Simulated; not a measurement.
# Cu4Te6Hf2, PBE +U: a self-consistent calculation at fixed positions

Program: an electronic-structure code (development build), plane waves with its own PAW datasets. The cell is strained, with displaced atoms. It was generated, and needn't be a real material.

## Input

Lengths are in Å, energies in eV and positions fractional. Keys for the starting density, mixing and convergence are left out.

```yaml
crystal:
  lattice:
    - [-0.020763, 4.209144, -0.018575]
    - [10.510745, -2.156271, 0.067226]
    - [0.894522, 0.028198, -7.350915]
  atoms:
    - { symbol: Cu, position: [0.931628, 0.90978, 0.143473] }
    - { symbol: Cu, position: [0.056174, 0.102087, 0.861649] }
    - { symbol: Te, position: [0.485643, 0.841379, 0.356422] }
    - { symbol: Te, position: [0.648753, 0.158855, 0.60433] }
    - { symbol: Te, position: [0.298733, 0.488707, 0.791471] }
    - { symbol: Te, position: [0.793071, 0.530007, 0.230408] }
    - { symbol: Cu, position: [0.34896, 0.578013, 0.412282] }
    - { symbol: Cu, position: [0.757657, 0.442633, 0.566522] }
    - { symbol: Te, position: [0.908892, 0.854614, 0.817049] }
    - { symbol: Te, position: [0.083601, 0.185877, 0.177434] }
    - { symbol: Hf, position: [0.320803, 0.712241, 0.066375] }
    - { symbol: Hf, position: [0.675433, 0.301359, 0.942653] }
kpoints:
  mp_grid: { grid: [5, 2, 3], shift: [0.0, 0.5, 0.0] }
magnetization:
  spin_polarized: false
scf:
  occupations: { method: gaussian, width: 0.171 }
  lower_state_search: "off"
hamiltonian:
  pseudopotentials: { kind: paw }
  xc: pbe
  hubbard:
    projectors: all-electron-ortho-atomic
    sites: [{ species: Cu, l: d, u_eff: 3.15 }]
basis:
  ecutwfc: 420
```

## Result

- Free energy: -99825.8899 eV per cell, -8318.8242 eV per atom (its zero depends on the PAW datasets)
- Energy extrapolated to zero smearing: -99825.8838 eV per cell
- Valence electrons: 224
- k-points at the start of the run: 15
- Spin: not polarised

Electrons near each atom are the smooth valence density's integral over a sphere (radii in Å: Cu 1.40, Te 1.40, Hf 1.40). The spheres may overlap, only waves up to 11 Å⁻¹ are summed, and the values aren't ionic charges.

| Atom | Electrons |
|---|---|
| Cu 1 | 18.61 |
| Cu 2 | 18.47 |
| Te 3 | 14.22 |
| Te 4 | 14.02 |
| Te 5 | 14.13 |
| Te 6 | 14.27 |
| Cu 7 | 18.58 |
| Cu 8 | 18.43 |
| Te 9 | 14.16 |
| Te 10 | 14.16 |
| Hf 11 | 23.82 |
| Hf 12 | 23.73 |

Eigenvalues of the Hubbard occupation matrices (for one spin):

- Cu 1 3d: 0.97 0.98 0.99 0.99 0.99
- Cu 2 3d: 0.97 0.98 0.99 0.99 0.99
- Cu 7 3d: 0.97 0.98 0.99 0.99 0.99
- Cu 8 3d: 0.97 0.98 0.99 0.99 0.99

Long-wave Fourier components of the smooth valence density, as its integral over the cell times exp(-iG·r), in electrons:

| h k l | d, Å | Re | Im |
|---|---|---|---|
| 0 1 0 | 10.430 | -15.2 | 1.44 |
| 0 0 1 | 7.356 | 32.5 | -6.39 |
| 0 1 1 | 6.367 | 62.9 | 0.57 |
| 0 1 -1 | 5.709 | -12.2 | -3.15 |
| 0 2 0 | 5.215 | -0.97 | -0.32 |
| 0 2 1 | 4.507 | -43.6 | 12.7 |
| 1 -1 0 | 4.134 | 2.11 | 12.8 |
| 1 0 0 | 4.117 | 4.38 | 12.9 |
| 0 2 -1 | 4.040 | -32.1 | 0.66 |
| 0 0 2 | 3.678 | 5.01 | 3.33 |
| 1 0 1 | 3.642 | 16.1 | -6.53 |
| 1 -1 -1 | 3.626 | 4.15 | -4.22 |
| 1 -2 0 | 3.618 | 63.4 | 4.24 |
| 0 1 2 | 3.601 | -14.4 | -11.0 |

This state isn't known to be the ground state.
